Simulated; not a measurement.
# Ga4H4Sn4Ba4, PBE: a self-consistent calculation at fixed positions

Program: an electronic-structure code (development build), plane waves with its own PAW datasets. The cell is a slab in vacuum. It was generated, and needn't be a real material.

## Input

Lengths are in Å, energies in eV and positions fractional. Keys for the starting density, mixing and convergence are left out.

```yaml
crystal:
  lattice:
    - [5.444863, 0.0, 0.0]
    - [-0.005843, -4.652258, 0.0]
    - [0.0, 0.0, 28.938872]
  atoms:
    - { symbol: Ga, position: [0.585543, 0.909396, 0.113684] }
    - { symbol: Ga, position: [0.550321, 0.395332, 0.254498] }
    - { symbol: Ga, position: [0.536489, 0.933292, 0.400379] }
    - { symbol: Ga, position: [0.580545, 0.39412, 0.537024] }
    - { symbol: H, position: [0.904562, 0.908282, 0.111002] }
    - { symbol: H, position: [0.925144, 0.429349, 0.255116] }
    - { symbol: H, position: [0.889607, 0.920651, 0.396378] }
    - { symbol: H, position: [0.875174, 0.431315, 0.53871] }
    - { symbol: Sn, position: [0.463634, 0.386609, 0.071174] }
    - { symbol: Sn, position: [0.442143, 0.939902, 0.209616] }
    - { symbol: Sn, position: [0.44722, 0.454104, 0.349679] }
    - { symbol: Sn, position: [0.47696, 0.919907, 0.484247] }
    - { symbol: Ba, position: [0.989356, 0.952525, 0.025647] }
    - { symbol: Ba, position: [0.020823, 0.376766, 0.156305] }
    - { symbol: Ba, position: [0.992014, 0.931523, 0.303305] }
    - { symbol: Ba, position: [0.971437, 0.407546, 0.442533] }
kpoints:
  mp_grid: { grid: [4, 4, 1], shift: [0.0, 0.0, 0.0] }
magnetization:
  spin_polarized: false
scf:
  occupations: { method: fermi_dirac }
  lower_state_search: "off"
hamiltonian:
  pseudopotentials: { kind: paw }
  xc: pbe
basis:
  ecutwfc: 420
```

## Result

- Free energy: -63094.6795 eV per cell, -3943.4175 eV per atom (its zero depends on the PAW datasets)
- Energy extrapolated to zero smearing: -63094.5867 eV per cell
- Valence electrons: 152
- k-points at the start of the run: 10
- Spin: not polarised

Electrons near each atom are the smooth valence density's integral over a sphere (radii in Å: Ga 1.40, H 0.66, Sn 1.40, Ba 1.40). The spheres may overlap, only waves up to 11 Å⁻¹ are summed, and the values aren't ionic charges.

| Atom | Electrons |
|---|---|
| Ga 1 | 12.04 |
| Ga 2 | 11.92 |
| Ga 3 | 12.06 |
| Ga 4 | 11.90 |
| H 5 | 0.67 |
| H 6 | 0.60 |
| H 7 | 0.62 |
| H 8 | 0.65 |
| Sn 9 | 12.31 |
| Sn 10 | 12.31 |
| Sn 11 | 12.26 |
| Sn 12 | 12.32 |
| Ba 13 | 7.33 |
| Ba 14 | 7.36 |
| Ba 15 | 7.35 |
| Ba 16 | 7.34 |

Long-wave Fourier components of the smooth valence density, as the integral over the cell of the density times exp(-iG·r), in electrons:

| h k l | d, Å | Re | Im |
|---|---|---|---|
| 0 0 1 | 28.939 | -18.0 | -82.7 |
| 0 0 2 | 14.469 | 15.5 | -7.31 |
| 0 0 3 | 9.646 | -15.9 | -22.2 |
| 0 0 4 | 7.235 | 6.65 | -11.4 |
| 0 0 5 | 5.788 | -11.2 | -6.97 |
| 1 0 0 | 5.445 | -56.4 | 8.47 |
| 1 0 1 | 5.351 | 17.7 | 25.0 |
| 1 0 -1 | 5.351 | 17.1 | -34.3 |
| 1 0 2 | 5.096 | -1.02 | 10.4 |
| 1 0 -2 | 5.096 | -8.83 | 1.95 |
| 0 0 6 | 4.823 | -8.28 | -14.4 |
| 1 0 3 | 4.742 | 14.8 | -0.58 |
| 1 0 -3 | 4.742 | 14.4 | -10.2 |
| 0 1 0 | 4.652 | 4.57 | -7.20 |

This state isn't known to be the ground state.
